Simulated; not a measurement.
# K2F5RhNa, r2SCAN: a self-consistent calculation at fixed positions

Program: an electronic-structure code (development build), plane waves with its own PAW datasets. The cell is a crystal's, with a point defect. It was generated, and needn't be a real material.

## Input

Lengths are in Å, energies in eV and positions fractional. Keys for the starting density, mixing and convergence are left out.

```yaml
crystal:
  lattice:
    - [-0.007176, 4.079318, 4.118742]
    - [4.137955, -0.025837, 4.137403]
    - [4.220383, 4.180406, -0.108264]
  atoms:
    - { symbol: K, position: [0.280055, 0.257464, 0.217598] }
    - { symbol: K, position: [0.767892, 0.737683, 0.781849] }
    - { symbol: F, position: [0.762425, 0.230997, 0.237003] }
    - { symbol: F, position: [0.258049, 0.753232, 0.225648] }
    - { symbol: F, position: [0.228304, 0.766504, 0.748684] }
    - { symbol: F, position: [0.787337, 0.195757, 0.745048] }
    - { symbol: F, position: [0.231017, 0.233446, 0.754816] }
    - { symbol: Rh, position: [0.980527, 0.027537, 0.993607] }
    - { symbol: Na, position: [0.487796, 0.496422, 0.506808] }
kpoints:
  mp_grid: { grid: [4, 4, 4], shift: [0.0, 0.5, 0.5] }
magnetization:
  spin_polarized: false
scf:
  occupations: { method: fermi_dirac }
  lower_state_search: "off"
hamiltonian:
  pseudopotentials: { kind: paw }
  xc: r2scan
total_charge: -1
basis:
  ecutwfc: 500
```

## Result

- Free energy: -15036.4985 eV per cell, -1670.7221 eV per atom (its zero depends on the PAW datasets)
- Energy extrapolated to zero smearing: -15036.4953 eV per cell
- Valence electrons: 80
- k-points at the start of the run: 32
- Spin: not polarised

Electrons near each atom are the smooth valence density's integral over a sphere (radii in Å: K 1.40, F 0.96, Rh 1.40, Na 1.40). The spheres may overlap, only waves up to 11 Å⁻¹ are summed, and the values aren't ionic charges.

| Atom | Electrons |
|---|---|
| K 1 | 7.85 |
| K 2 | 7.86 |
| F 3 | 6.81 |
| F 4 | 6.75 |
| F 5 | 6.75 |
| F 6 | 6.82 |
| F 7 | 6.83 |
| Rh 8 | 16.96 |
| Na 9 | 8.63 |

Long-wave Fourier components of the smooth valence density, as its integral over the cell times exp(-iG·r), in electrons:

| h k l | d, Å | Re | Im |
|---|---|---|---|
| 0 0 1 | 4.926 | 10.5 | 7.32 |
| 0 1 0 | 4.799 | 9.60 | -8.40 |
| 1 0 0 | 4.769 | 8.91 | -5.26 |
| 1 1 1 | 4.759 | 6.25 | -6.59 |
| 0 1 1 | 4.181 | 14.0 | 0.79 |
| 1 1 0 | 4.180 | 26.6 | 1.33 |
| 1 0 1 | 4.141 | 14.5 | 6.39 |
| 1 0 -1 | 2.988 | 21.0 | -2.84 |
| 0 1 -1 | 2.987 | 21.4 | -3.36 |
| 1 1 2 | 2.969 | 10.7 | -3.57 |
| 1 2 1 | 2.926 | 20.8 | -2.07 |
| 1 -1 0 | 2.917 | 11.2 | 4.85 |
| 2 1 1 | 2.898 | 20.8 | -0.63 |
| 1 1 -1 | 2.559 | 0.81 | 3.40 |

This state isn't known to be the ground state.
